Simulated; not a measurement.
# O2BrH, r2SCAN0: a self-consistent calculation at fixed positions

Program: an electronic-structure code (development build), plane waves with its own PAW datasets. The system is an isolated atom, molecule or cluster in a periodic box.

## Input

Lengths are in Å, energies in eV and positions fractional. Keys for the starting density, mixing and convergence are left out.

```yaml
crystal:
  lattice:
    - [11.916416, 0.0, 0.0]
    - [0.0, 10.305402, 0.0]
    - [0.0, 0.0, 11.141145]
  atoms:
    - { symbol: O, position: [0.460835709, 0.474316733, 0.422708469] }
    - { symbol: O, position: [0.571503514, 0.461479628, 0.456006391] }
    - { symbol: Br, position: [0.395207459, 0.456989091, 0.577291531] }
    - { symbol: H, position: [0.604792541, 0.543010909, 0.441506071] }
kpoints:
  mp_grid: { grid: [1, 1, 1], shift: [0, 0, 0] }
magnetization:
  spin_polarized: false
scf:
  occupations: { method: fermi_dirac, width: 0.011 }
hamiltonian:
  pseudopotentials: { kind: paw }
  xc: r2scan0
basis:
  ecutwfc: 500
```

## Result

- Free energy: -3938.7161 eV per cell, -984.6790 eV per atom (its zero depends on the PAW datasets)
- Valence electrons: 20
- k-points at the start of the run: 1
- Spin: not polarised

Electrons near each atom are the smooth valence density's integral over a sphere (radii in Å: O 0.95, Br 1.40, H 0.66). The spheres may overlap, only waves up to 11 Å⁻¹ are summed, and the values aren't ionic charges.

| Atom | Electrons |
|---|---|
| O 1 | 5.72 |
| O 2 | 6.00 |
| Br 3 | 6.10 |
| H 4 | 1.12 |

Long-wave Fourier components of the smooth valence density, as its integral over the cell times exp(-iG·r), in electrons:

| h k l | d, Å | Re | Im |
|---|---|---|---|
| 1 0 0 | 11.916 | -17.0 | -2.40 |
| 0 0 1 | 11.141 | -17.5 | -1.62 |
| 0 1 0 | 10.305 | -18.5 | -3.95 |
| 1 0 1 | 8.138 | 16.8 | 3.72 |
| 1 0 -1 | 8.138 | 13.0 | -0.24 |
| 1 1 0 | 7.795 | 15.1 | 5.38 |
| 1 -1 0 | 7.795 | 16.4 | -1.25 |
| 0 1 1 | 7.565 | 16.2 | 5.18 |
| 0 1 -1 | 7.565 | 16.2 | 1.73 |
| 1 1 1 | 6.387 | -14.9 | -6.86 |
| 1 1 -1 | 6.387 | -11.8 | -1.91 |
| 1 -1 1 | 6.387 | -16.2 | -0.15 |
| 1 -1 -1 | 6.387 | -12.5 | 3.00 |
| 2 0 0 | 5.958 | 9.93 | 2.84 |

This state isn't known to be the ground state.
